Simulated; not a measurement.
# Fe5Y, r2SCAN: a self-consistent calculation at fixed positions

Program: an electronic-structure code (development build), plane waves with its own PAW datasets. The cell matches entry 1522576 of the Crystallography Open Database, at 0.971 times its volume per atom.

## Input

Lengths are in Å, energies in eV and positions fractional. Keys for the starting density, mixing and convergence are left out.

```yaml
crystal:
  lattice:
    - [2.410952, 4.175887, 0.0]
    - [-2.410952, 4.175887, 0.0]
    - [0.0, 0.0, 4.019903]
  atoms:
    - { symbol: Fe, position: [0.5, 0.5, 0.5] }
    - { symbol: Fe, position: [0.5, 0.0, 0.5] }
    - { symbol: Fe, position: [0.0, 0.5, 0.5] }
    - { symbol: "Y", position: [0.0, 0.0, 0.0] }
    - { symbol: Fe, position: [0.3333, 0.3334, 0.0] }
    - { symbol: Fe, position: [0.6666, 0.6667, 0.0] }
kpoints:
  mp_grid: { grid: [4, 4, 5], shift: [0.0, 0.0, 0.5] }
magnetization:
  spin_polarized: false
scf:
  occupations: { method: fermi_dirac }
  lower_state_search: "off"
hamiltonian:
  pseudopotentials: { kind: paw }
  xc: r2scan
basis:
  ecutwfc: 500
```

## Result

- Free energy: -26284.9005 eV per cell, -4380.8167 eV per atom (its zero depends on the PAW datasets)
- Energy extrapolated to zero smearing: -26284.6413 eV per cell
- Valence electrons: 91
- k-points at the start of the run: 21
- Spin: not polarised

Electrons near each atom are the smooth valence density's integral over a sphere (radii in Å: Fe 1.40, Y 1.40). The spheres may overlap, only waves up to 11 Å⁻¹ are summed, and the values aren't ionic charges.

| Atom | Electrons |
|---|---|
| Fe 1 | 16.14 |
| Fe 2 | 16.14 |
| Fe 3 | 16.14 |
| Y 4 | 9.05 |
| Fe 5 | 16.08 |
| Fe 6 | 16.08 |

Long-wave Fourier components of the smooth valence density, as its integral over the cell times exp(-iG·r), in electrons:

| h k l | d, Å | Re | Im |
|---|---|---|---|
| 0 1 0 | 4.176 | -19.4 | 0.00 |
| 1 0 0 | 4.176 | -19.4 | 0.00 |
| 1 1 0 | 4.176 | -19.4 | 0.00 |
| 0 0 1 | 4.020 | -6.11 | 0.00 |
| 0 1 1 | 2.896 | 5.03 | 0.00 |
| 0 1 -1 | 2.896 | 5.03 | 0.00 |
| 1 0 1 | 2.896 | 5.03 | 0.00 |
| 1 0 -1 | 2.896 | 5.03 | 0.00 |
| 1 1 1 | 2.896 | 5.03 | 0.00 |
| 1 1 -1 | 2.896 | 5.03 | 0.00 |
| 1 -1 0 | 2.411 | 13.7 | 0.01 |
| 1 2 0 | 2.411 | 13.7 | -0.01 |
| 2 1 0 | 2.411 | 13.7 | 0.01 |
| 0 2 0 | 2.088 | 20.5 | 0.01 |

This state isn't known to be the ground state.
